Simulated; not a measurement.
# Lu2ZnH6, r2SCAN: a self-consistent calculation at fixed positions

Program: an electronic-structure code (development build), plane waves with its own PAW datasets. The cell is a known structure type with other elements put in, at an estimated volume. It was generated, and needn't be a real material.

## Input

Lengths are in Å, energies in eV and positions fractional. Keys for the starting density, mixing and convergence are left out.

```yaml
crystal:
  lattice:
    - [5.214985, 0.0, 0.0]
    - [-2.607492, 4.516312, 0.0]
    - [0.0, 0.0, 3.883499]
  atoms:
    - { symbol: Lu, position: [0.3333, 0.6667, 0.2641] }
    - { symbol: Lu, position: [0.6667, 0.3333, 0.7359] }
    - { symbol: Zn, position: [0.0, 0.0, 0.0] }
    - { symbol: H, position: [0.8221, 0.1779, 0.243] }
    - { symbol: H, position: [0.8221, 0.6442, 0.243] }
    - { symbol: H, position: [0.3558, 0.1779, 0.243] }
    - { symbol: H, position: [0.1779, 0.8221, 0.757] }
    - { symbol: H, position: [0.6442, 0.8221, 0.757] }
    - { symbol: H, position: [0.1779, 0.3558, 0.757] }
kpoints:
  mp_grid: { grid: [4, 4, 5], shift: [0.0, 0.0, 0.0] }
magnetization:
  spin_polarized: false
scf:
  occupations: { method: fermi_dirac }
  lower_state_search: "off"
hamiltonian:
  pseudopotentials: { kind: paw }
  xc: r2scan
basis:
  ecutwfc: 500
```

## Result

- Free energy: -32910.1408 eV per cell, -3656.6823 eV per atom (its zero depends on the PAW datasets)
- Energy extrapolated to zero smearing: -32910.0851 eV per cell
- Valence electrons: 68
- k-points at the start of the run: 27
- Spin: not polarised

Electrons near each atom are the smooth valence density's integral over a sphere (radii in Å: Lu 1.40, Zn 1.40, H 0.66). The spheres may overlap, only waves up to 11 Å⁻¹ are summed, and the values aren't ionic charges.

| Atom | Electrons |
|---|---|
| Lu 1 | 22.80 |
| Lu 2 | 22.80 |
| Zn 3 | 11.53 |
| H 4 | 0.65 |
| H 5 | 0.65 |
| H 6 | 0.65 |
| H 7 | 0.65 |
| H 8 | 0.65 |
| H 9 | 0.65 |

Long-wave Fourier components of the smooth valence density, as its integral over the cell times exp(-iG·r), in electrons:

| h k l | d, Å | Re | Im |
|---|---|---|---|
| 0 1 0 | 4.516 | -10.1 | 0.00 |
| 1 0 0 | 4.516 | -10.1 | 0.00 |
| 1 -1 0 | 4.516 | -10.1 | 0.00 |
| 0 0 1 | 3.884 | 6.22 | 0.00 |
| 0 1 1 | 2.945 | 37.7 | 0.00 |
| 0 1 -1 | 2.945 | -18.0 | 0.00 |
| 1 0 1 | 2.945 | -18.0 | 0.00 |
| 1 0 -1 | 2.945 | 37.7 | 0.00 |
| 1 -1 1 | 2.945 | 37.7 | 0.00 |
| 1 -1 -1 | 2.945 | -17.9 | 0.00 |
| 1 1 0 | 2.607 | 38.0 | 0.00 |
| 1 -2 0 | 2.607 | 38.0 | 0.00 |
| 2 -1 0 | 2.607 | 38.0 | 0.00 |
| 0 2 0 | 2.258 | -8.57 | 0.00 |

This state isn't known to be the ground state.
